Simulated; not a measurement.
# IrCs2F6, LDA: a self-consistent calculation at fixed positions

Program: an electronic-structure code (development build), plane waves with its own PAW datasets. The cell matches entry 2216660 of the Crystallography Open Database, at 1.005 times its volume per atom.

## Input

Lengths are in Å, energies in eV and positions fractional. Keys for the starting density, mixing and convergence are left out.

```yaml
crystal:
  lattice:
    - [6.25291897, 0.0, 0.0]
    - [-3.12645948, 5.41518951, 0.0]
    - [0.0, 0.0, 5.01708069]
  atoms:
    - { symbol: Ir, position: [0.0, 0.0, 0.5] }
    - { symbol: Cs, position: [0.6667, 0.3333, 0.19957] }
    - { symbol: Cs, position: [0.3333, 0.6667, 0.80043] }
    - { symbol: F, position: [0.1497, 0.2995, 0.2862] }
    - { symbol: F, position: [0.7005, 0.8502, 0.2862] }
    - { symbol: F, position: [0.1498, 0.8503, 0.2862] }
    - { symbol: F, position: [0.2995, 0.1497, 0.7138] }
    - { symbol: F, position: [0.8502, 0.7005, 0.7138] }
    - { symbol: F, position: [0.8503, 0.1498, 0.7138] }
kpoints:
  mp_grid: { grid: [4, 4, 4], shift: [0.0, 0.0, 0.0] }
magnetization:
  spin_polarized: false
scf:
  occupations: { method: fermi_dirac }
  lower_state_search: "off"
hamiltonian:
  pseudopotentials: { kind: paw }
  xc: lda
basis:
  ecutwfc: 420
```

## Result

- Free energy: -27438.8594 eV per cell, -3048.7622 eV per atom (its zero depends on the PAW datasets)
- Energy extrapolated to zero smearing: -27438.7283 eV per cell
- Valence electrons: 77
- k-points at the start of the run: 24
- Spin: not polarised

Electrons near each atom are the smooth valence density's integral over a sphere (radii in Å: Ir 1.40, Cs 1.40, F 0.96). The spheres may overlap, only waves up to 11 Å⁻¹ are summed, and the values aren't ionic charges.

| Atom | Electrons |
|---|---|
| Ir 1 | 16.56 |
| Cs 2 | 6.67 |
| Cs 3 | 6.67 |
| F 4 | 6.68 |
| F 5 | 6.68 |
| F 6 | 6.68 |
| F 7 | 6.68 |
| F 8 | 6.68 |
| F 9 | 6.68 |

Long-wave Fourier components of the smooth valence density, as its integral over the cell times exp(-iG·r), in electrons:

| h k l | d, Å | Re | Im |
|---|---|---|---|
| 1 0 0 | 5.415 | 19.2 | 0.00 |
| 0 1 0 | 5.415 | 19.2 | 0.00 |
| 1 -1 0 | 5.415 | 19.2 | 0.00 |
| 0 0 1 | 5.017 | -18.6 | 0.00 |
| 0 1 1 | 3.680 | -14.2 | 0.00 |
| 0 1 -1 | 3.680 | -15.8 | 0.00 |
| 1 0 1 | 3.680 | -15.8 | 0.00 |
| 1 0 -1 | 3.680 | -14.2 | 0.00 |
| 1 -1 1 | 3.680 | -14.2 | 0.00 |
| 1 -1 -1 | 3.680 | -15.8 | 0.00 |
| 1 1 0 | 3.127 | 6.50 | -0.01 |
| 1 -2 0 | 3.127 | 6.50 | -0.01 |
| 2 -1 0 | 3.127 | 6.50 | 0.01 |
| 2 0 0 | 2.708 | -8.22 | 0.00 |

This state isn't known to be the ground state.
